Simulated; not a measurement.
# O4Na2Mn2, r2SCAN: a self-consistent calculation at fixed positions

Program: an electronic-structure code (development build), plane waves with its own PAW datasets. The cell is strained, with displaced atoms. It was generated, and needn't be a real material.

## Input

Lengths are in Å, energies in eV and positions fractional. Keys for the starting density, mixing and convergence are left out.

```yaml
crystal:
  lattice:
    - [2.916632, -0.003144, -0.01562]
    - [-0.006971, 6.133705, 0.044086]
    - [-0.026143, 0.033284, 4.785134]
  atoms:
    - { symbol: O, position: [0.228519, 0.169031, 0.73244] }
    - { symbol: O, position: [0.761261, 0.824375, 0.257367] }
    - { symbol: Na, position: [0.234439, 0.127183, 0.251072] }
    - { symbol: Na, position: [0.731894, 0.874001, 0.75089] }
    - { symbol: O, position: [0.22896, 0.573199, 0.767585] }
    - { symbol: O, position: [0.755396, 0.414414, 0.259158] }
    - { symbol: Mn, position: [0.241134, 0.628787, 0.235565], spin: 4.5 }
    - { symbol: Mn, position: [0.744949, 0.362344, 0.764325], spin: -4.5 }
kpoints:
  mp_grid: { grid: [6, 3, 4], shift: [0.0, 0.0, 0.0] }
magnetization:
  spin_polarized: true
scf:
  occupations: { method: fermi_dirac }
hamiltonian:
  pseudopotentials: { kind: paw }
  xc: r2scan
basis:
  ecutwfc: 500
```

## Result

- Free energy: -13065.3025 eV per cell, -1633.1628 eV per atom (its zero depends on the PAW datasets)
- Energy extrapolated to zero smearing: -13065.3023 eV per cell
- Valence electrons: 72
- k-points at the start of the run: 38
- Spin: collinear
- Total spin moment of the cell: about 0.0 μB

Electrons near each atom are the smooth valence density's integral over a sphere (radii in Å: O 0.95, Na 1.40, Mn 1.40). The spheres may overlap, only waves up to 11 Å⁻¹ are summed, and the values aren't ionic charges. The spin moments are the program's own, from other spheres that don't overlap.

| Atom | Electrons | Spin moment, μB |
|---|---|---|
| O 1 | 5.78 | -0.05 |
| O 2 | 5.77 | 0.05 |
| Na 3 | 8.57 | 0.00 |
| Na 4 | 8.54 | 0.00 |
| O 5 | 5.75 | 0.07 |
| O 6 | 5.74 | -0.08 |
| Mn 7 | 15.06 | 3.17 |
| Mn 8 | 15.11 | -3.16 |

Long-wave Fourier components of the smooth valence density, as the integral over the cell of the density times exp(-iG·r), in electrons:

| h k l | d, Å | Re | Im |
|---|---|---|---|
| 0 1 0 | 6.133 | -11.1 | -0.82 |
| 0 0 1 | 4.785 | 1.66 | -0.06 |
| 0 1 1 | 3.799 | 8.73 | 1.24 |
| 0 1 -1 | 3.747 | -12.7 | 0.20 |
| 0 2 0 | 3.067 | -2.63 | 0.05 |
| 1 0 0 | 2.917 | 1.83 | 0.07 |
| 1 -1 0 | 2.636 | -2.11 | 0.79 |
| 1 1 0 | 2.632 | 1.24 | -0.01 |
| 0 2 1 | 2.599 | -17.1 | -0.39 |
| 0 2 -1 | 2.565 | 17.7 | -0.14 |
| 1 0 -1 | 2.502 | 14.6 | 1.12 |
| 1 0 1 | 2.478 | -14.6 | -1.79 |
| 0 0 2 | 2.392 | -44.1 | 0.92 |
| 1 -1 -1 | 2.324 | -1.54 | 1.40 |

This state isn't known to be the ground state.
